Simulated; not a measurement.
# LuCsS2, a composed functional: a self-consistent calculation at fixed positions

Program: an electronic-structure code (development build), plane waves with its own PAW datasets. The cell is a known structure type with other elements put in, then strained and with its atoms displaced. It was generated, and needn't be a real material.

## Input

Lengths are in Å, energies in eV and positions fractional. Keys for the starting density, mixing and convergence are left out.

```yaml
crystal:
  lattice:
    - [3.927901, 0.04734, -0.034287]
    - [-1.922953, 3.378723, 0.024725]
    - [-2.013583, 1.126621, 7.210796]
  atoms:
    - { symbol: Lu, position: [0.492494, 0.502231, 0.513688] }
    - { symbol: Cs, position: [0.006834, 0.006442, 0.947204] }
    - { symbol: S, position: [0.240194, 0.751519, 0.684164] }
    - { symbol: S, position: [0.769099, 0.16615, 0.328117] }
kpoints:
  mp_grid: { grid: [3, 4, 2], shift: [0, 0, 0] }
magnetization:
  spin_polarized: false
scf:
  occupations: { method: fermi_dirac }
hamiltonian:
  pseudopotentials: { kind: paw }
  xc: { exchange: pbesol, correlation: pbesol, exx: { coeff: 0.084 } }
basis:
  ecutwfc: 420
```

## Result

The hybrid ran on the mesh above. Its free energy and density were then corrected to a 5×5×3 mesh, by adding the change that a PBEsol run showed between the two meshes.

- Free energy: -21996.9577 eV per cell, -5499.2394 eV per atom (its zero depends on the PAW datasets)
- Valence electrons: 46
- k-points at the start of the run: 14
- Spin: not polarised

Electrons near each atom are the smooth valence density's integral over a sphere (radii in Å: Lu 1.40, Cs 1.40, S 1.32). The spheres may overlap, only waves up to 11 Å⁻¹ are summed, and the values aren't ionic charges.

| Atom | Electrons |
|---|---|
| Lu 1 | 23.11 |
| Cs 2 | 6.79 |
| S 3 | 5.64 |
| S 4 | 5.45 |

Long-wave Fourier components of the smooth valence density, as its integral over the cell times exp(-iG·r), in electrons:

| h k l | d, Å | Re | Im |
|---|---|---|---|
| 0 0 1 | 7.190 | -20.7 | 4.45 |
| 0 0 2 | 3.595 | 17.5 | -0.41 |
| 1 0 0 | 3.387 | -14.0 | -1.07 |
| 0 1 0 | 3.358 | -12.9 | 0.60 |
| 1 -1 -1 | 3.334 | -13.9 | -4.00 |
| 1 0 -1 | 3.287 | 15.3 | 1.06 |
| 0 1 1 | 3.249 | 15.3 | -2.15 |
| 1 -1 0 | 3.197 | 15.8 | 2.71 |
| 1 0 1 | 2.881 | 23.8 | -0.19 |
| 1 -1 -2 | 2.878 | 22.7 | 1.28 |
| 0 1 -1 | 2.871 | 22.8 | 1.34 |
| 1 0 -2 | 2.705 | -10.7 | -4.83 |
| 0 1 2 | 2.677 | -11.4 | 4.74 |
| 1 -1 1 | 2.631 | -11.0 | 0.04 |

This state isn't known to be the ground state.
